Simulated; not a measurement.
# Os2Si2La, PBE: a self-consistent calculation at fixed positions

Program: an electronic-structure code (development build), plane waves with its own PAW datasets. The cell is strained, with displaced atoms. It was generated, and needn't be a real material.

## Input

Lengths are in Å, energies in eV and positions fractional. Keys for the starting density, mixing and convergence are left out.

```yaml
crystal:
  lattice:
    - [0.007887, 4.238175, 0.017984]
    - [4.227463, 0.007887, -0.00953]
    - [2.129091, 2.101489, -5.047244]
  atoms:
    - { symbol: Os, position: [0.754352, 0.256064, 0.498981] }
    - { symbol: Os, position: [0.259936, 0.745711, 0.505151] }
    - { symbol: Si, position: [0.368316, 0.374193, 0.249342] }
    - { symbol: Si, position: [0.617687, 0.623357, 0.754164] }
    - { symbol: La, position: [0.98789, 0.000769, 1.8e-05] }
kpoints:
  mp_grid: { grid: [5, 5, 4], shift: [0.5, 0.5, 0.0] }
magnetization:
  spin_polarized: false
scf:
  occupations: { method: gaussian, width: 0.2609 }
  lower_state_search: "off"
hamiltonian:
  pseudopotentials: { kind: paw }
  xc: pbe
basis:
  ecutwfc: 420
```

## Result

- Free energy: -30294.0509 eV per cell, -6058.8102 eV per atom (its zero depends on the PAW datasets)
- Energy extrapolated to zero smearing: -30294.0016 eV per cell
- Valence electrons: 51
- k-points at the start of the run: 51
- Spin: not polarised

Electrons near each atom are the smooth valence density's integral over a sphere (radii in Å: Os 1.40, Si 1.40, La 1.40). The spheres may overlap, only waves up to 11 Å⁻¹ are summed, and the values aren't ionic charges.

| Atom | Electrons |
|---|---|
| Os 1 | 14.95 |
| Os 2 | 14.95 |
| Si 3 | 3.86 |
| Si 4 | 3.88 |
| La 5 | 8.26 |

Long-wave Fourier components of the smooth valence density, as its integral over the cell times exp(-iG·r), in electrons:

| h k l | d, Å | Re | Im |
|---|---|---|---|
| 0 0 1 | 5.051 | -18.5 | 0.34 |
| 1 0 0 | 3.920 | 2.75 | 0.35 |
| 0 1 1 | 3.906 | 3.42 | -0.03 |
| 1 0 1 | 3.896 | 3.95 | 0.31 |
| 0 1 0 | 3.893 | 2.40 | -0.04 |
| 1 1 1 | 2.999 | -12.0 | 1.56 |
| 1 -1 0 | 2.987 | -12.0 | 1.13 |
| 1 0 -1 | 2.647 | 4.10 | 0.30 |
| 0 1 2 | 2.640 | 4.19 | -0.03 |
| 0 1 -1 | 2.628 | 4.86 | 0.01 |
| 1 0 2 | 2.626 | 3.14 | 0.32 |
| 1 -1 -1 | 2.582 | 18.2 | -0.17 |
| 1 1 0 | 2.582 | 18.1 | -0.58 |
| 1 1 2 | 2.575 | 18.0 | -0.97 |

This state isn't known to be the ground state.
